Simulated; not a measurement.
# Co2Sb2S2, a composed functional: a self-consistent calculation at fixed positions

Program: an electronic-structure code (development build), plane waves with its own PAW datasets. The cell is strained, with displaced atoms. It was generated, and needn't be a real material.

## Input

Lengths are in Å, energies in eV and positions fractional. Keys for the starting density, mixing and convergence are left out.

```yaml
crystal:
  lattice:
    - [4.927034, 0.023943, 0.013817]
    - [0.028754, 5.821198, 0.031497]
    - [0.01023, 0.019419, 3.480252]
  atoms:
    - { symbol: Co, position: [0.28341, 0.016645, 0.026764], spin: 3.0 }
    - { symbol: Co, position: [0.714869, 0.474234, 0.513328], spin: -3.0 }
    - { symbol: Sb, position: [0.042315, 0.371397, 0.986526] }
    - { symbol: Sb, position: [0.95461, 0.858656, 0.526367] }
    - { symbol: S, position: [0.451377, 0.631611, 0.038309] }
    - { symbol: S, position: [0.577033, 0.150415, 0.518184] }
kpoints:
  mp_grid: { grid: [4, 3, 5], shift: [0, 0, 0] }
magnetization:
  spin_polarized: true
scf:
  occupations: { method: fermi_dirac, width: 0.0102 }
hamiltonian:
  pseudopotentials: { kind: paw }
  xc:
    exchange: pbe
    correlation: pbe
    exx: { coeff: 0.188, omega: 0.311 }
basis:
  ecutwfc: 420
```

## Result

- Free energy: -25030.5728 eV per cell, -4171.7621 eV per atom (its zero depends on the PAW datasets)
- Energy extrapolated to zero smearing: -25030.5728 eV per cell
- Valence electrons: 76
- k-points at the start of the run: 31
- Spin: collinear
- Total spin moment of the cell: about 0.1 μB

Electrons near each atom are the smooth valence density's integral over a sphere (radii in Å: Co 1.39, Sb 1.40, S 1.32). The spheres may overlap, only waves up to 11 Å⁻¹ are summed, and the values aren't ionic charges. The spin moments are the program's own, from other spheres that don't overlap.

| Atom | Electrons | Spin moment, μB |
|---|---|---|
| Co 1 | 17.03 | 0.07 |
| Co 2 | 17.53 | 0.12 |
| Sb 3 | 13.31 | -0.01 |
| Sb 4 | 13.22 | -0.01 |
| S 5 | 5.44 | -0.01 |
| S 6 | 5.67 | -0.01 |

Long-wave Fourier components of the smooth valence density, as its integral over the cell times exp(-iG·r), in electrons:

| h k l | d, Å | Re | Im |
|---|---|---|---|
| 0 1 0 | 5.821 | -1.07 | -3.85 |
| 1 0 0 | 4.927 | 8.47 | 0.91 |
| 1 1 0 | 3.779 | -1.40 | -20.4 |
| 1 -1 0 | 3.743 | 1.33 | -23.0 |
| 0 0 1 | 3.480 | -0.12 | 0.91 |
| 0 1 1 | 3.001 | 10.1 | -10.6 |
| 0 1 -1 | 2.973 | 10.0 | -6.31 |
| 0 2 0 | 2.910 | 20.9 | 13.6 |
| 1 0 1 | 2.850 | -3.36 | -27.7 |
| 1 0 -1 | 2.835 | 3.71 | -32.7 |
| 1 1 1 | 2.575 | -17.6 | -13.4 |
| 1 -1 -1 | 2.552 | -8.85 | 13.0 |
| 1 1 -1 | 2.545 | -13.2 | -14.1 |
| 1 -1 1 | 2.545 | -9.46 | 14.1 |

This state isn't known to be the ground state.
